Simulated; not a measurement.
# RbNbO3, a composed functional: a self-consistent calculation at fixed positions

Program: an electronic-structure code (development build), plane waves with its own PAW datasets. The cell is strained, with displaced atoms. It was generated, and needn't be a real material.

## Input

Lengths are in Å, energies in eV and positions fractional. Keys for the starting density, mixing and convergence are left out.

```yaml
crystal:
  lattice:
    - [-4.008575, 0.004546, 0.010339]
    - [-0.004278, -2.925813, 2.984845]
    - [-0.010905, 2.945695, 3.004581]
  atoms:
    - { symbol: Rb, position: [0.006908, 0.042127, 0.033239], spin: 0.0 }
    - { symbol: Nb, position: [0.514566, 0.510193, 0.512938], spin: 1.0 }
    - { symbol: O, position: [0.00096, 0.586778, 0.52563], spin: 0.0 }
    - { symbol: O, position: [0.490182, 0.085458, 0.557361], spin: 0.0 }
    - { symbol: O, position: [0.477163, 0.559179, 0.03149], spin: 0.0 }
kpoints:
  mp_grid: { grid: [3, 3, 3], shift: [0, 0, 0] }
magnetization:
  spin_polarized: true
scf:
  occupations: { method: fermi_dirac }
hamiltonian:
  pseudopotentials: { kind: paw }
  xc:
    exchange: pbe
    correlation: pbe
    exx: { coeff: 0.426, omega: 0.321 }
basis:
  ecutwfc: 420
```

## Result

The hybrid ran on the mesh above. Its free energy and density were then corrected to a 5×4×4 mesh, by adding the change that a PBE run showed between the two meshes.

- Free energy: -9532.9793 eV per cell, -1906.5959 eV per atom (its zero depends on the PAW datasets)
- Valence electrons: 40
- k-points at the start of the run: 14
- Spin: collinear, with every site's spin moment under 0.01 μB

Electrons near each atom are the smooth valence density's integral over a sphere (radii in Å: Rb 1.40, Nb 1.40, O 0.95). The spheres may overlap, only waves up to 11 Å⁻¹ are summed, and the values aren't ionic charges.

| Atom | Electrons |
|---|---|
| Rb 1 | 7.55 |
| Nb 2 | 11.74 |
| O 3 | 5.78 |
| O 4 | 5.82 |
| O 5 | 5.73 |

Long-wave Fourier components of the smooth valence density, as the integral over the cell of the density times exp(-iG·r), in electrons:

| h k l | d, Å | Re | Im |
|---|---|---|---|
| 0 0 1 | 4.207 | -7.80 | 1.13 |
| 0 1 0 | 4.179 | -7.95 | 0.95 |
| 1 0 0 | 4.008 | -7.79 | -0.57 |
| 0 1 1 | 2.995 | 6.97 | 0.29 |
| 0 1 -1 | 2.936 | 5.72 | -0.19 |
| 1 0 1 | 2.910 | 5.44 | -2.39 |
| 1 1 0 | 2.896 | 6.58 | 1.24 |
| 1 0 -1 | 2.894 | 5.62 | 0.19 |
| 1 -1 0 | 2.890 | 6.55 | -1.97 |
| 1 1 1 | 2.405 | 6.55 | -7.21 |
| 1 -1 -1 | 2.393 | 5.55 | 9.03 |
| 1 -1 1 | 2.371 | 8.63 | 4.06 |
| 1 1 -1 | 2.366 | 8.84 | -1.92 |
| 0 0 2 | 2.103 | 14.5 | -6.00 |

This state isn't known to be the ground state.
